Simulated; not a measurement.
# MoC, r2SCAN: a self-consistent calculation at fixed positions

Program: an electronic-structure code (development build), plane waves with its own PAW datasets. The cell is a known structure type with other elements put in, at an estimated volume. It was generated, and needn't be a real material.

## Input

Lengths are in Å, energies in eV and positions fractional. Keys for the starting density, mixing and convergence are left out.

```yaml
crystal:
  lattice:
    - [1.419397, 2.458466, 0.0]
    - [-1.419397, 2.458466, 0.0]
    - [0.0, 0.0, 2.772464]
  atoms:
    - { symbol: Mo, position: [0.0, 0.0, 0.0] }
    - { symbol: C, position: [0.66667, 0.66666, 0.5] }
kpoints:
  mp_grid: { grid: [7, 7, 6], shift: [0.0, 0.0, 0.0] }
magnetization:
  spin_polarized: false
scf:
  occupations: { method: fermi_dirac }
  lower_state_search: "off"
hamiltonian:
  pseudopotentials: { kind: paw }
  xc: r2scan
basis:
  ecutwfc: 500
```

## Result

- Free energy: -5219.4739 eV per cell, -2609.7369 eV per atom (its zero depends on the PAW datasets)
- Energy extrapolated to zero smearing: -5219.4663 eV per cell
- Valence electrons: 18
- k-points at the start of the run: 32
- Spin: not polarised

Electrons near each atom are the smooth valence density's integral over a sphere (radii in Å: Mo 1.40, C 1.06). The spheres may overlap, only waves up to 11 Å⁻¹ are summed, and the values aren't ionic charges.

| Atom | Electrons |
|---|---|
| Mo 1 | 13.45 |
| C 2 | 4.16 |

Long-wave Fourier components of the smooth valence density, as its integral over the cell times exp(-iG·r), in electrons:

| h k l | d, Å | Re | Im |
|---|---|---|---|
| 0 0 1 | 2.772 | 4.87 | 0.00 |
| 0 1 0 | 2.458 | 5.12 | 1.59 |
| 1 0 0 | 2.458 | 5.12 | 1.59 |
| 1 1 0 | 2.458 | 5.12 | -1.59 |
| 0 1 1 | 1.839 | 4.14 | -0.86 |
| 0 1 -1 | 1.839 | 4.14 | -0.86 |
| 1 0 1 | 1.839 | 4.14 | -0.86 |
| 1 0 -1 | 1.839 | 4.14 | -0.86 |
| 1 1 1 | 1.839 | 4.14 | 0.86 |
| 1 1 -1 | 1.839 | 4.14 | 0.86 |
| 1 2 0 | 1.419 | 2.20 | 0.00 |
| 1 -1 0 | 1.419 | 2.20 | 0.00 |
| 2 1 0 | 1.419 | 2.20 | 0.00 |
| 0 0 2 | 1.386 | 2.03 | 0.00 |

This state isn't known to be the ground state.
